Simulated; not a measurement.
# Eu4N4, a composed functional: a self-consistent calculation at fixed positions

Program: an electronic-structure code (development build), plane waves with its own PAW datasets. The cell is disordered. It was generated, and needn't be a real material.

## Input

Lengths are in Å, energies in eV and positions fractional. Keys for the starting density, mixing and convergence are left out.

```yaml
crystal:
  lattice:
    - [4.572858, -0.612623, -0.312712]
    - [-0.344231, 5.296623, -0.053123]
    - [-0.053, -0.787654, 5.976948]
  atoms:
    - { symbol: Eu, position: [0.723023, 0.051741, 0.036308] }
    - { symbol: Eu, position: [0.240777, 0.580338, 0.769218] }
    - { symbol: Eu, position: [0.462336, 0.084183, 0.543632] }
    - { symbol: Eu, position: [0.657251, 0.582707, 0.313985] }
    - { symbol: "N", position: [0.111347, 0.857481, 0.226001] }
    - { symbol: "N", position: [0.759541, 0.602997, 0.90659] }
    - { symbol: "N", position: [0.020643, 0.315519, 0.377065] }
    - { symbol: "N", position: [0.193345, 0.145507, 0.874411] }
kpoints:
  mp_grid: { grid: [4, 4, 3], shift: [0.0, 0.5, 0.5] }
magnetization:
  spin_polarized: false
scf:
  occupations: { method: fermi_dirac, width: 0.0806 }
  lower_state_search: "off"
hamiltonian:
  pseudopotentials: { kind: paw }
  xc: { exchange: { rpbe: 0.58, pbe: 0.42 }, correlation: pbe }
basis:
  ecutwfc: 420
```

## Result

- Free energy: -36605.2076 eV per cell, -4575.6509 eV per atom (its zero depends on the PAW datasets)
- Energy extrapolated to zero smearing: -36604.3219 eV per cell
- Valence electrons: 88
- k-points at the start of the run: 24
- Spin: not polarised

Electrons near each atom are the smooth valence density's integral over a sphere (radii in Å: Eu 1.40, N 1.02). The spheres may overlap, only waves up to 11 Å⁻¹ are summed, and the values aren't ionic charges.

| Atom | Electrons |
|---|---|
| Eu 1 | 14.88 |
| Eu 2 | 14.84 |
| Eu 3 | 14.92 |
| Eu 4 | 14.88 |
| N 5 | 4.51 |
| N 6 | 4.61 |
| N 7 | 4.55 |
| N 8 | 4.60 |

Long-wave Fourier components of the smooth valence density, as its integral over the cell times exp(-iG·r), in electrons:

| h k l | d, Å | Re | Im |
|---|---|---|---|
| 0 0 1 | 5.946 | 0.84 | -0.27 |
| 0 1 0 | 5.143 | 1.08 | 0.60 |
| 1 0 0 | 4.517 | -11.4 | 4.35 |
| 0 1 -1 | 4.226 | 2.62 | 5.62 |
| 1 -1 0 | 3.805 | -4.79 | 2.02 |
| 1 0 -1 | 3.761 | -10.8 | 10.0 |
| 0 1 1 | 3.623 | 6.13 | 1.34 |
| 1 0 1 | 3.453 | 29.4 | 7.81 |
| 1 -1 1 | 3.265 | -4.53 | 1.90 |
| 1 -1 -1 | 3.149 | 10.4 | 21.9 |
| 1 1 0 | 3.092 | -5.67 | 3.48 |
| 0 0 2 | 2.973 | -1.13 | 9.07 |
| 1 1 -1 | 2.934 | 22.5 | 13.0 |
| 0 1 -2 | 2.766 | 27.6 | 2.03 |

This state isn't known to be the ground state.
